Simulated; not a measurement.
# Ba6Bi3Sb3O18, r2SCAN: a self-consistent calculation at fixed positions

Program: an electronic-structure code (development build), plane waves with its own PAW datasets. The cell is a slab in vacuum. It was generated, and needn't be a real material.

## Input

Lengths are in Å, energies in eV and positions fractional. Keys for the starting density, mixing and convergence are left out.

```yaml
crystal:
  lattice:
    - [5.881789, 0.0, 0.0]
    - [-0.001553, 8.631547, 0.0]
    - [0.0, 0.0, 17.060555]
  atoms:
    - { symbol: Ba, position: [0.621326, 0.352151, 0.031101] }
    - { symbol: Ba, position: [0.098809, 0.903086, 0.217944] }
    - { symbol: Ba, position: [0.601114, 0.350351, 0.4007] }
    - { symbol: Ba, position: [0.613038, 0.867859, 0.050548] }
    - { symbol: Ba, position: [0.107906, 0.345175, 0.224736] }
    - { symbol: Ba, position: [0.632401, 0.889572, 0.386185] }
    - { symbol: Bi, position: [0.116484, 0.114252, 0.03993] }
    - { symbol: Bi, position: [0.603243, 0.627505, 0.219219] }
    - { symbol: Bi, position: [0.137887, 0.107841, 0.410172] }
    - { symbol: Sb, position: [0.135936, 0.641881, 0.053093] }
    - { symbol: Sb, position: [0.655631, 0.10734, 0.216217] }
    - { symbol: Sb, position: [0.147176, 0.626023, 0.391877] }
    - { symbol: O, position: [0.414387, 0.151689, 0.120514] }
    - { symbol: O, position: [0.932617, 0.627699, 0.302354] }
    - { symbol: O, position: [0.448111, 0.139822, 0.466075] }
    - { symbol: O, position: [0.29573, 0.562546, 0.146797] }
    - { symbol: O, position: [0.84719, 0.088536, 0.316891] }
    - { symbol: O, position: [0.369914, 0.611351, 0.49083] }
    - { symbol: O, position: [0.093735, 0.393296, 0.029102] }
    - { symbol: O, position: [0.610032, 0.874028, 0.196611] }
    - { symbol: O, position: [0.090854, 0.386042, 0.386198] }
    - { symbol: O, position: [0.875314, 0.11257, 0.156618] }
    - { symbol: O, position: [0.375352, 0.661425, 0.311065] }
    - { symbol: O, position: [0.871922, 0.120883, 0.507442] }
    - { symbol: O, position: [0.131947, 0.860714, 0.055587] }
    - { symbol: O, position: [0.64509, 0.357141, 0.221276] }
    - { symbol: O, position: [0.15238, 0.860079, 0.415247] }
    - { symbol: O, position: [0.865329, 0.623519, 0.120396] }
    - { symbol: O, position: [0.364308, 0.113675, 0.290994] }
    - { symbol: O, position: [0.8626, 0.630782, 0.468859] }
kpoints:
  mp_grid: { grid: [3, 2, 1], shift: [0.5, 0.0, 0.0] }
magnetization:
  spin_polarized: false
scf:
  occupations: { method: fermi_dirac, width: 0.0415 }
  lower_state_search: "off"
hamiltonian:
  pseudopotentials: { kind: paw }
  xc: r2scan
basis:
  ecutwfc: 500
```

## Result

- Free energy: -102750.8872 eV per cell, -3425.0296 eV per atom (its zero depends on the PAW datasets)
- Energy extrapolated to zero smearing: -102750.8355 eV per cell
- Valence electrons: 258
- k-points at the start of the run: 4
- Spin: not polarised

Electrons near each atom are the smooth valence density's integral over a sphere (radii in Å: Ba 1.40, Bi 1.40, Sb 1.40, O 0.95). The spheres may overlap, only waves up to 11 Å⁻¹ are summed, and the values aren't ionic charges.

| Atom | Electrons |
|---|---|
| Ba 1 | 7.32 |
| Ba 2 | 7.43 |
| Ba 3 | 7.40 |
| Ba 4 | 7.39 |
| Ba 5 | 7.40 |
| Ba 6 | 7.39 |
| Bi 7 | 12.76 |
| Bi 8 | 12.86 |
| Bi 9 | 12.76 |
| Sb 10 | 13.68 |
| Sb 11 | 14.28 |
| Sb 12 | 13.53 |
| O 13 | 5.66 |
| O 14 | 5.70 |
| O 15 | 5.61 |
| O 16 | 5.73 |
| O 17 | 5.73 |
| O 18 | 5.39 |
| O 19 | 5.59 |
| O 20 | 5.77 |
| O 21 | 5.62 |
| O 22 | 6.05 |
| O 23 | 5.80 |
| O 24 | 5.36 |
| O 25 | 5.81 |
| O 26 | 5.64 |
| O 27 | 5.68 |
| O 28 | 5.72 |
| O 29 | 5.66 |
| O 30 | 5.42 |

Long-wave Fourier components of the smooth valence density, as its integral over the cell times exp(-iG·r), in electrons:

| h k l | d, Å | Re | Im |
|---|---|---|---|
| 0 0 1 | 17.061 | 5.27 | -154 |
| 0 1 0 | 8.632 | 6.83 | 0.65 |
| 0 0 2 | 8.530 | 14.0 | -2.27 |
| 0 1 1 | 7.702 | 1.72 | -4.67 |
| 0 1 -1 | 7.702 | -3.39 | 4.73 |
| 0 1 2 | 6.067 | -1.38 | -2.68 |
| 0 1 -2 | 6.067 | -1.85 | 1.39 |
| 1 0 0 | 5.882 | 15.7 | -14.9 |
| 0 0 3 | 5.687 | 1.32 | -49.3 |
| 1 0 1 | 5.561 | 3.37 | 0.94 |
| 1 0 -1 | 5.561 | 1.39 | 0.73 |
| 1 -1 0 | 4.861 | -11.2 | 4.81 |
| 1 1 0 | 4.860 | 6.45 | 12.6 |
| 1 0 2 | 4.842 | 40.1 | -21.6 |

This state isn't known to be the ground state.
